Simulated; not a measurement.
# SiCs, PBE0: a self-consistent calculation at fixed positions

Program: an electronic-structure code (development build), plane waves with its own PAW datasets. The cell is a known structure type with other elements put in, at an estimated volume. It was generated, and needn't be a real material.

## Input

Lengths are in Å, energies in eV and positions fractional. Keys for the starting density, mixing and convergence are left out.

```yaml
crystal:
  lattice:
    - [0.0, 2.947455, 2.947455]
    - [2.947455, 0.0, 2.947455]
    - [2.947455, 2.947455, 0.0]
  atoms:
    - { symbol: Si, position: [0.0, 0.0, 0.0] }
    - { symbol: Cs, position: [0.5, 0.5, 0.5] }
kpoints:
  mp_grid: { grid: [3, 3, 3], shift: [0, 0, 0] }
magnetization:
  spin_polarized: false
scf:
  occupations: { method: cold, width: 0.0348 }
hamiltonian:
  pseudopotentials: { kind: paw }
  xc: pbe0
basis:
  ecutwfc: 420
```

## Result

The hybrid ran on the mesh above. Its free energy and density were then corrected to a 5×5×5 mesh, by adding the change that a PBE run showed between the two meshes.

- Free energy: -6306.1751 eV per cell, -3153.0876 eV per atom (its zero depends on the PAW datasets)
- Valence electrons: 13
- k-points at the start of the run: 4
- Spin: not polarised

Electrons near each atom are the smooth valence density's integral over a sphere (radii in Å: Si 1.40, Cs 1.40). The spheres may overlap, only waves up to 11 Å⁻¹ are summed, and the values aren't ionic charges.

| Atom | Electrons |
|---|---|
| Si 1 | 3.15 |
| Cs 2 | 6.81 |

Long-wave Fourier components of the smooth valence density, as its integral over the cell times exp(-iG·r), in electrons:

| h k l | d, Å | Re | Im |
|---|---|---|---|
| 0 0 1 | 3.403 | -2.21 | 0.00 |
| 0 1 0 | 3.403 | -2.21 | 0.00 |
| 1 0 0 | 3.403 | -2.21 | 0.00 |
| 1 1 1 | 3.403 | -2.21 | 0.00 |
| 0 1 1 | 2.947 | 3.82 | 0.00 |
| 1 0 1 | 2.947 | 3.82 | 0.00 |
| 1 1 0 | 2.947 | 3.82 | 0.00 |
| 0 1 -1 | 2.084 | 0.85 | 0.00 |
| 1 0 -1 | 2.084 | 0.85 | 0.00 |
| 1 1 2 | 2.084 | 0.85 | 0.00 |
| 1 2 1 | 2.084 | 0.85 | 0.00 |
| 1 -1 0 | 2.084 | 0.85 | 0.00 |
| 2 1 1 | 2.084 | 0.85 | 0.00 |
| 0 1 2 | 1.777 | -0.23 | 0.00 |

A later search on this cell and these settings reached a state 32 meV per atom lower, so the state above isn't the ground state.
